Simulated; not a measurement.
# Ir3Ti3Gd3, r2SCAN: a self-consistent calculation at fixed positions

Program: an electronic-structure code (development build), plane waves with its own PAW datasets. The cell is a known structure type with other elements put in, at an estimated volume. It was generated, and needn't be a real material.

## Input

Lengths are in Å, energies in eV and positions fractional. Keys for the starting density, mixing and convergence are left out.

```yaml
crystal:
  lattice:
    - [7.093429, 0.0, 0.0]
    - [-3.546715, 6.143093, 0.0]
    - [0.0, 0.0, 3.641721]
  atoms:
    - { symbol: Ir, position: [0.6667, 0.3333, 0.5] }
    - { symbol: Ir, position: [0.3333, 0.6667, 0.5] }
    - { symbol: Ti, position: [0.25849, 0.0, 0.5] }
    - { symbol: Ti, position: [0.74151, 0.74151, 0.5] }
    - { symbol: Ti, position: [0.0, 0.25849, 0.5] }
    - { symbol: Ir, position: [0.0, 0.0, 0.0] }
    - { symbol: Gd, position: [0.59265, 0.0, 0.0] }
    - { symbol: Gd, position: [0.40735, 0.40735, 0.0] }
    - { symbol: Gd, position: [0.0, 0.59265, 0.0] }
kpoints:
  mp_grid: { grid: [3, 3, 5], shift: [0.0, 0.0, 0.0] }
magnetization:
  spin_polarized: false
scf:
  occupations: { method: fermi_dirac }
  lower_state_search: standard
hamiltonian:
  pseudopotentials: { kind: paw }
  xc: r2scan
basis:
  ecutwfc: 500
```

## Result

- Free energy: -71377.6454 eV per cell, -7930.8495 eV per atom (its zero depends on the PAW datasets)
- Energy extrapolated to zero smearing: -71377.3968 eV per cell
- Valence electrons: 141
- k-points at the start of the run: 23 (the crystal's symmetry wasn't imposed)
- Spin: not polarised

Electrons near each atom are the smooth valence density's integral over a sphere (radii in Å: Ir 1.40, Ti 1.40, Gd 1.40). The spheres may overlap, only waves up to 11 Å⁻¹ are summed, and the values aren't ionic charges.

| Atom | Electrons |
|---|---|
| Ir 1 | 16.33 |
| Ir 2 | 16.33 |
| Ti 3 | 11.13 |
| Ti 4 | 11.13 |
| Ti 5 | 11.13 |
| Ir 6 | 16.38 |
| Gd 7 | 16.20 |
| Gd 8 | 16.20 |
| Gd 9 | 16.20 |

Long-wave Fourier components of the smooth valence density, as its integral over the cell times exp(-iG·r), in electrons:

| h k l | d, Å | Re | Im |
|---|---|---|---|
| 0 1 0 | 6.143 | -1.05 | 0.00 |
| 1 -1 0 | 6.143 | -1.07 | 0.00 |
| 1 0 0 | 6.143 | -1.05 | 0.00 |
| 0 0 1 | 3.642 | -0.30 | 0.00 |
| 1 -2 0 | 3.547 | 10.4 | 7.01 |
| 1 1 0 | 3.547 | 10.4 | 7.01 |
| 2 -1 0 | 3.547 | 10.4 | -7.01 |
| 0 1 1 | 3.133 | 6.82 | 0.00 |
| 0 1 -1 | 3.133 | 6.82 | 0.00 |
| 1 -1 1 | 3.133 | 6.84 | 0.00 |
| 1 -1 -1 | 3.133 | 6.84 | 0.00 |
| 1 0 1 | 3.133 | 6.82 | 0.00 |
| 1 0 -1 | 3.133 | 6.82 | 0.00 |
| 0 2 0 | 3.071 | 12.0 | 0.00 |

This state isn't known to be the ground state.
